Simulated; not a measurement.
# Fe6Ga4Se8K4F12, a composed functional: a self-consistent calculation at fixed positions

Program: an electronic-structure code (development build), plane waves with its own PAW datasets. The cell is a stack of two films. It was generated, and needn't be a real material.

## Input

Lengths are in Å, energies in eV and positions fractional. Keys for the starting density, mixing and convergence are left out.

```yaml
crystal:
  lattice:
    - [11.294935, 0.083512, 0.008877]
    - [-0.030388, -3.911512, -0.01298]
    - [0.011648, 0.046804, 14.327459]
  atoms:
    - { symbol: Fe, position: [0.498582, 0.670934, 0.217064] }
    - { symbol: Fe, position: [0.514403, 0.27929, 0.459101] }
    - { symbol: Ga, position: [0.240928, 0.660494, 0.023243] }
    - { symbol: Ga, position: [0.210216, 0.16441, 0.292031] }
    - { symbol: Ga, position: [0.824442, 0.185443, 0.140056] }
    - { symbol: Ga, position: [0.818512, 0.699701, 0.371101] }
    - { symbol: Se, position: [0.909893, 0.719981, 0.044468] }
    - { symbol: Se, position: [0.884291, 0.198004, 0.279761] }
    - { symbol: Se, position: [0.141744, 0.164907, 0.144369] }
    - { symbol: Se, position: [0.163304, 0.689425, 0.393138] }
    - { symbol: Se, position: [0.416807, 0.691601, 0.035232] }
    - { symbol: Se, position: [0.389191, 0.204101, 0.306163] }
    - { symbol: Se, position: [0.632207, 0.208897, 0.135631] }
    - { symbol: Se, position: [0.635753, 0.728197, 0.381913] }
    - { symbol: Fe, position: [0.834657, 0.696402, 0.631165] }
    - { symbol: Fe, position: [0.236022, 0.725468, 0.743054] }
    - { symbol: Fe, position: [0.6339, 0.745938, 0.841454] }
    - { symbol: Fe, position: [0.03441, 0.757119, 0.949209] }
    - { symbol: K, position: [0.124829, 0.207419, 0.559135] }
    - { symbol: K, position: [0.518584, 0.30009, 0.677693] }
    - { symbol: K, position: [0.94171, 0.324991, 0.774943] }
    - { symbol: K, position: [0.320051, 0.255118, 0.883466] }
    - { symbol: F, position: [0.85062, 0.30494, 0.612199] }
    - { symbol: F, position: [0.226613, 0.267447, 0.711885] }
    - { symbol: F, position: [0.628551, 0.273689, 0.831305] }
    - { symbol: F, position: [0.025271, 0.256523, 0.943439] }
    - { symbol: F, position: [0.624425, 0.726118, 0.553557] }
    - { symbol: F, position: [0.041261, 0.754926, 0.680731] }
    - { symbol: F, position: [0.434427, 0.769809, 0.78493] }
    - { symbol: F, position: [0.82107, 0.725791, 0.894165] }
    - { symbol: F, position: [0.338158, 0.750348, 0.61011] }
    - { symbol: F, position: [0.721126, 0.792253, 0.724057] }
    - { symbol: F, position: [0.119819, 0.771998, 0.837492] }
    - { symbol: F, position: [0.530417, 0.759569, 0.937686] }
kpoints:
  mp_grid: { grid: [2, 5, 2], shift: [0.5, 0.0, 0.5] }
magnetization:
  spin_polarized: false
scf:
  occupations: { method: fermi_dirac }
  lower_state_search: "off"
hamiltonian:
  pseudopotentials: { kind: paw }
  xc: { exchange: rpw86, correlation: lyp }
basis:
  ecutwfc: 420
```

## Result

- Free energy: -102329.7868 eV per cell, -3009.6996 eV per atom (its zero depends on the PAW datasets)
- Energy extrapolated to zero smearing: -102329.2185 eV per cell
- Valence electrons: 396
- k-points at the start of the run: 10
- Spin: not polarised

Electrons near each atom are the smooth valence density's integral over a sphere (radii in Å: Fe 1.40, Ga 1.40, Se 1.40, K 1.40, F 0.96). The spheres may overlap, only waves up to 11 Å⁻¹ are summed, and the values aren't ionic charges.

| Atom | Electrons |
|---|---|
| Fe 1 | 15.18 |
| Fe 2 | 15.05 |
| Ga 3 | 12.48 |
| Ga 4 | 12.71 |
| Ga 5 | 12.60 |
| Ga 6 | 12.34 |
| Se 7 | 15.41 |
| Se 8 | 15.31 |
| Se 9 | 15.01 |
| Se 10 | 15.04 |
| Se 11 | 15.50 |
| Se 12 | 15.34 |
| Se 13 | 15.09 |
| Se 14 | 15.20 |
| Fe 15 | 16.72 |
| Fe 16 | 15.70 |
| Fe 17 | 16.02 |
| Fe 18 | 16.57 |
| K 19 | 7.86 |
| K 20 | 7.87 |
| K 21 | 7.91 |
| K 22 | 7.96 |
| F 23 | 6.88 |
| F 24 | 6.73 |
| F 25 | 6.73 |
| F 26 | 6.73 |
| F 27 | 6.61 |
| F 28 | 6.66 |
| F 29 | 6.66 |
| F 30 | 6.62 |
| F 31 | 6.61 |
| F 32 | 6.72 |
| F 33 | 6.77 |
| F 34 | 6.78 |

Long-wave Fourier components of the smooth valence density, as its integral over the cell times exp(-iG·r), in electrons:

| h k l | d, Å | Re | Im |
|---|---|---|---|
| 0 0 1 | 14.327 | 26.8 | -5.13 |
| 1 0 0 | 11.294 | -4.99 | 1.02 |
| 1 0 1 | 8.876 | 18.5 | 1.10 |
| 1 0 -1 | 8.863 | 13.7 | -23.2 |
| 0 0 2 | 7.164 | -28.4 | 12.3 |
| 1 0 2 | 6.053 | 16.3 | -13.0 |
| 1 0 -2 | 6.045 | 2.09 | 15.9 |
| 2 0 0 | 5.647 | -3.13 | -11.2 |
| 2 0 1 | 5.256 | 31.4 | 0.03 |
| 2 0 -1 | 5.251 | 10.2 | 11.2 |
| 0 0 3 | 4.776 | 33.9 | -14.7 |
| 2 0 2 | 4.438 | 56.5 | 3.87 |
| 2 0 -2 | 4.431 | 4.29 | -12.3 |
| 1 0 3 | 4.401 | 27.9 | -13.1 |

This state isn't known to be the ground state.
